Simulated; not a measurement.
# Co3NP, CAM-B3LYP: a self-consistent calculation at fixed positions

Program: an electronic-structure code (development build), plane waves with its own PAW datasets. The cell is a known structure type with other elements put in, at an estimated volume. It was generated, and needn't be a real material.

## Input

Lengths are in Å, energies in eV and positions fractional. Keys for the starting density, mixing and convergence are left out.

```yaml
crystal:
  lattice:
    - [3.89979505, 0.0, 0.0]
    - [0.0, 3.89979505, 0.0]
    - [0.0, 0.0, 3.89979505]
  atoms:
    - { symbol: Co, position: [0.0, 0.5, 0.5], spin: 3.0 }
    - { symbol: Co, position: [0.5, 0.0, 0.5], spin: -3.0 }
    - { symbol: Co, position: [0.5, 0.5, 0.0], spin: 3.0 }
    - { symbol: "N", position: [0.5, 0.5, 0.5] }
    - { symbol: P, position: [0.0, 0.0, 0.0] }
kpoints:
  mp_grid: { grid: [5, 5, 5], shift: [0, 0, 0] }
magnetization:
  spin_polarized: true
scf:
  occupations: { method: fermi_dirac }
hamiltonian:
  pseudopotentials: { kind: paw }
  xc: cam_b3lyp
basis:
  ecutwfc: 420
```

## Result

- Free energy: -16542.4011 eV per cell, -3308.4802 eV per atom (its zero depends on the PAW datasets)
- Energy extrapolated to zero smearing: -16542.4011 eV per cell
- Valence electrons: 61
- k-points at the start of the run: 18
- Spin: collinear
- Total spin moment of the cell: about 3.0 μB

Electrons near each atom are the smooth valence density's integral over a sphere (radii in Å: Co 1.39, N 1.02, P 1.39). The spheres may overlap, only waves up to 11 Å⁻¹ are summed, and the values aren't ionic charges. The spin moments are the program's own, from other spheres that don't overlap.

| Atom | Electrons | Spin moment, μB |
|---|---|---|
| Co 1 | 16.74 | 2.37 |
| Co 2 | 16.76 | -2.22 |
| Co 3 | 16.73 | 2.34 |
| N 4 | 5.24 | 0.10 |
| P 5 | 4.63 | 0.14 |

Long-wave Fourier components of the smooth valence density, as its integral over the cell times exp(-iG·r), in electrons:

| h k l | d, Å | Re | Im |
|---|---|---|---|
| 0 0 1 | 3.900 | -15.1 | 0.00 |
| 0 1 0 | 3.900 | -15.2 | 0.00 |
| 1 0 0 | 3.900 | -15.1 | 0.00 |
| 0 1 1 | 2.758 | -7.23 | 0.00 |
| 0 1 -1 | 2.758 | -7.24 | 0.00 |
| 1 0 1 | 2.758 | -7.19 | 0.00 |
| 1 0 -1 | 2.758 | -7.19 | 0.00 |
| 1 1 0 | 2.758 | -7.24 | 0.00 |
| 1 -1 0 | 2.758 | -7.23 | 0.00 |
| 1 1 1 | 2.252 | 29.6 | 0.00 |
| 1 1 -1 | 2.252 | 29.6 | 0.00 |
| 1 -1 1 | 2.252 | 29.6 | 0.00 |
| 1 -1 -1 | 2.252 | 29.6 | 0.00 |
| 0 0 2 | 1.950 | 30.5 | 0.00 |

This state isn't known to be the ground state. A hybrid can settle in a wrong state on a partly filled d or f shell, so these values are doubtful.
